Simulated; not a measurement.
# GaO2Si, a composed functional: a self-consistent calculation at fixed positions

Program: an electronic-structure code (development build), plane waves with its own PAW datasets. The cell is a known structure type with other elements put in, at an estimated volume. It was generated, and needn't be a real material.

## Input

Lengths are in Å, energies in eV and positions fractional. Keys for the starting density, mixing and convergence are left out.

```yaml
crystal:
  lattice:
    - [0.794237, -1.40954, -2.679292]
    - [0.0, 1.617904, -2.679292]
    - [5.372849, 1.40954, 2.679292]
  atoms:
    - { symbol: Ga, position: [0.5, 0.5, 0.5] }
    - { symbol: O, position: [0.11, 0.11, 0.33] }
    - { symbol: O, position: [0.89, 0.89, 0.67] }
    - { symbol: Si, position: [0.0, 0.0, 0.0] }
kpoints:
  mp_grid: { grid: [7, 7, 3], shift: [0.5, 0.5, 0.5] }
magnetization:
  spin_polarized: false
scf:
  occupations: { method: fermi_dirac }
  lower_state_search: "off"
hamiltonian:
  pseudopotentials: { kind: paw }
  xc: { exchange: { pbe: 0.37, slater: 0.63 }, correlation: pbe }
basis:
  ecutwfc: 420
```

## Result

- Free energy: -5433.0327 eV per cell, -1358.2582 eV per atom (its zero depends on the PAW datasets)
- Energy extrapolated to zero smearing: -5433.0220 eV per cell
- Valence electrons: 29
- k-points at the start of the run: 44
- Spin: not polarised

Electrons near each atom are the smooth valence density's integral over a sphere (radii in Å: Ga 1.40, O 0.95, Si 1.40). The spheres may overlap, only waves up to 11 Å⁻¹ are summed, and the values aren't ionic charges.

| Atom | Electrons |
|---|---|
| Ga 1 | 12.48 |
| O 2 | 5.68 |
| O 3 | 5.68 |
| Si 4 | 3.26 |

Long-wave Fourier components of the smooth valence density, as its integral over the cell times exp(-iG·r), in electrons:

| h k l | d, Å | Re | Im |
|---|---|---|---|
| 0 0 1 | 5.896 | -14.0 | 0.00 |
| 0 0 2 | 2.948 | 5.28 | 0.00 |
| 0 1 0 | 2.679 | -1.57 | 0.00 |
| 1 1 -1 | 2.679 | -1.57 | 0.00 |
| 1 0 0 | 2.679 | -1.57 | 0.00 |
| 0 1 -1 | 2.592 | 10.2 | 0.00 |
| 1 0 -1 | 2.592 | 10.2 | 0.00 |
| 1 1 0 | 2.592 | 10.2 | 0.00 |
| 0 1 1 | 2.311 | 1.33 | 0.00 |
| 1 0 1 | 2.311 | 1.33 | 0.00 |
| 1 1 -2 | 2.311 | 1.33 | 0.00 |
| 0 1 -2 | 2.152 | -13.5 | 0.00 |
| 1 0 -2 | 2.152 | -13.5 | 0.00 |
| 1 1 1 | 2.152 | -13.5 | 0.00 |

This state isn't known to be the ground state.
